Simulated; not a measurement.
# Se8PbMo6, PBE: a self-consistent calculation at fixed positions

Program: an electronic-structure code (development build), plane waves with its own PAW datasets. The cell is a known structure type with other elements put in, then strained and with its atoms displaced. It was generated, and needn't be a real material.

## Input

Lengths are in Å, energies in eV and positions fractional. Keys for the starting density, mixing and convergence are left out.

```yaml
crystal:
  lattice:
    - [4.729664, 2.708367, 3.852863]
    - [-4.761397, 2.700642, 3.896506]
    - [-0.022557, -5.459248, 3.909653]
  atoms:
    - { symbol: Se, position: [0.272061, 0.223758, 0.254559] }
    - { symbol: Se, position: [0.771274, 0.739139, 0.765367] }
    - { symbol: Se, position: [0.397922, 0.133447, 0.750405] }
    - { symbol: Se, position: [0.735358, 0.396795, 0.141353] }
    - { symbol: Se, position: [0.124845, 0.722505, 0.393851] }
    - { symbol: Se, position: [0.640164, 0.906338, 0.249217] }
    - { symbol: Se, position: [0.277377, 0.659095, 0.884708] }
    - { symbol: Se, position: [0.889555, 0.294995, 0.607168] }
    - { symbol: Pb, position: [0.973064, 0.00112, 0.001452] }
    - { symbol: Mo, position: [0.203643, 0.421276, 0.571456] }
    - { symbol: Mo, position: [0.575756, 0.209867, 0.369078] }
    - { symbol: Mo, position: [0.444349, 0.56431, 0.195677] }
    - { symbol: Mo, position: [0.776868, 0.568931, 0.45958] }
    - { symbol: Mo, position: [0.42944, 0.747816, 0.574105] }
    - { symbol: Mo, position: [0.576986, 0.419005, 0.785169] }
kpoints:
  mp_grid: { grid: [3, 3, 3], shift: [0.5, 0.0, 0.0] }
magnetization:
  spin_polarized: false
scf:
  occupations: { method: fermi_dirac }
  lower_state_search: "off"
hamiltonian:
  pseudopotentials: { kind: paw }
  xc: pbe
basis:
  ecutwfc: 420
```

## Result

- Free energy: -85395.6502 eV per cell, -5693.0433 eV per atom (its zero depends on the PAW datasets)
- Energy extrapolated to zero smearing: -85395.5252 eV per cell
- Valence electrons: 226
- k-points at the start of the run: 14
- Spin: not polarised

Electrons near each atom are the smooth valence density's integral over a sphere (radii in Å: Se 1.40, Pb 1.40, Mo 1.40). The spheres may overlap, only waves up to 11 Å⁻¹ are summed, and the values aren't ionic charges.

| Atom | Electrons |
|---|---|
| Se 1 | 15.48 |
| Se 2 | 15.36 |
| Se 3 | 15.28 |
| Se 4 | 15.75 |
| Se 5 | 15.41 |
| Se 6 | 15.36 |
| Se 7 | 15.33 |
| Se 8 | 15.71 |
| Pb 9 | 11.91 |
| Mo 10 | 13.03 |
| Mo 11 | 13.42 |
| Mo 12 | 12.98 |
| Mo 13 | 13.26 |
| Mo 14 | 12.96 |
| Mo 15 | 13.01 |

Long-wave Fourier components of the smooth valence density, as the integral over the cell of the density times exp(-iG·r), in electrons:

| h k l | d, Å | Re | Im |
|---|---|---|---|
| 0 1 0 | 6.718 | -31.9 | -0.28 |
| 0 0 1 | 6.714 | -25.1 | -2.56 |
| 1 0 0 | 6.674 | -30.3 | 5.90 |
| 0 1 1 | 4.781 | 7.19 | -3.78 |
| 1 -1 0 | 4.745 | 1.78 | -7.19 |
| 1 0 1 | 4.743 | 1.85 | 7.46 |
| 1 1 0 | 4.725 | 6.89 | 1.96 |
| 1 0 -1 | 4.724 | -6.60 | -2.81 |
| 0 1 -1 | 4.718 | 20.7 | 8.96 |
| 1 -1 -1 | 3.887 | 22.7 | -1.49 |
| 1 1 1 | 3.886 | 32.1 | 1.66 |
| 1 -1 1 | 3.863 | 21.4 | 0.24 |
| 1 1 -1 | 3.842 | 15.5 | 4.60 |
| 0 2 0 | 3.359 | -28.7 | -6.13 |

This state isn't known to be the ground state.
